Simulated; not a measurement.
# Y3O8Cu4, r2SCAN +U: a self-consistent calculation at fixed positions

Program: an electronic-structure code (development build), plane waves with its own PAW datasets. The cell is a crystal's, with a point defect. It was generated, and needn't be a real material.

## Input

Lengths are in Å, energies in eV and positions fractional. Keys for the starting density, mixing and convergence are left out.

```yaml
crystal:
  lattice:
    - [5.396661, 3.072527, -0.032424]
    - [-1.793519, 3.063228, 0.008475]
    - [-0.065896, -0.006511, 11.514624]
  atoms:
    - { symbol: "Y", position: [0.00202, 0.005727, 0.989282] }
    - { symbol: "Y", position: [0.4483, 0.476356, 0.012153] }
    - { symbol: "Y", position: [0.9959, 0.015478, 0.514108] }
    - { symbol: O, position: [0.167149, 0.498581, 0.08166] }
    - { symbol: O, position: [0.704679, 0.978457, 0.078219] }
    - { symbol: O, position: [0.335742, 0.960519, 0.590245] }
    - { symbol: O, position: [0.848886, 0.493617, 0.588784] }
    - { symbol: O, position: [0.156034, 0.487562, 0.405181] }
    - { symbol: O, position: [0.63091, 0.974812, 0.414948] }
    - { symbol: O, position: [0.353236, 0.044324, 0.922962] }
    - { symbol: O, position: [0.844778, 0.488964, 0.913142] }
    - { symbol: Cu, position: [0.161743, 0.454008, 0.250044], spin: 1.0 }
    - { symbol: Cu, position: [0.670747, 0.972826, 0.243162], spin: 1.0 }
    - { symbol: Cu, position: [0.352307, 0.98261, 0.756227], spin: 1.0 }
    - { symbol: Cu, position: [0.803688, 0.542736, 0.736958], spin: 1.0 }
kpoints:
  mp_grid: { grid: [3, 5, 2], shift: [0.5, 0.0, 0.0] }
magnetization:
  spin_polarized: true
scf:
  occupations: { method: fermi_dirac }
  lower_state_search: "off"
hamiltonian:
  pseudopotentials: { kind: paw }
  xc: r2scan
  hubbard:
    projectors: all-electron-ortho-atomic
    sites: [{ species: Cu, l: d, u: 7.49, j: 0.85 }]
basis:
  ecutwfc: 500
```

## Result

- Free energy: -42652.9142 eV per cell, -2843.5276 eV per atom (its zero depends on the PAW datasets)
- Energy extrapolated to zero smearing: -42652.8513 eV per cell
- Valence electrons: 157
- k-points at the start of the run: 16
- Spin: collinear
- Total spin moment of the cell: about 3.0 μB

Electrons near each atom are the smooth valence density's integral over a sphere (radii in Å: Y 1.40, O 0.95, Cu 1.40). The spheres may overlap, only waves up to 11 Å⁻¹ are summed, and the values aren't ionic charges. The spin moments are the program's own, from other spheres that don't overlap.

| Atom | Electrons | Spin moment, μB |
|---|---|---|
| Y 1 | 9.14 | 0.00 |
| Y 2 | 9.46 | 0.00 |
| Y 3 | 8.95 | -0.01 |
| O 4 | 5.84 | 0.01 |
| O 5 | 5.71 | 0.02 |
| O 6 | 5.39 | 0.79 |
| O 7 | 5.75 | 0.13 |
| O 8 | 5.56 | 0.44 |
| O 9 | 5.31 | 0.94 |
| O 10 | 5.84 | 0.00 |
| O 11 | 5.69 | 0.04 |
| Cu 12 | 18.85 | 0.10 |
| Cu 13 | 18.55 | 0.08 |
| Cu 14 | 18.61 | 0.07 |
| Cu 15 | 18.88 | 0.06 |

Long-wave Fourier components of the smooth valence density, as its integral over the cell times exp(-iG·r), in electrons:

| h k l | d, Å | Re | Im |
|---|---|---|---|
| 0 0 1 | 11.514 | 10.9 | 0.87 |
| 1 0 0 | 6.209 | 6.02 | 0.40 |
| 0 0 2 | 5.757 | -22.5 | -4.51 |
| 1 0 -1 | 5.489 | -5.11 | 0.70 |
| 1 0 1 | 5.442 | -10.7 | -6.85 |
| 1 0 -2 | 4.244 | 5.59 | -2.48 |
| 1 0 2 | 4.200 | 15.7 | -6.43 |
| 0 0 3 | 3.838 | 10.1 | 2.17 |
| 0 1 0 | 3.549 | 6.53 | 2.58 |
| 0 1 1 | 3.396 | -9.96 | -1.39 |
| 0 1 -1 | 3.387 | 3.46 | -4.22 |
| 1 0 -3 | 3.280 | -3.01 | -8.83 |
| 1 0 3 | 3.250 | -1.39 | 8.36 |
| 2 0 0 | 3.105 | -30.0 | 3.14 |

This state isn't known to be the ground state.
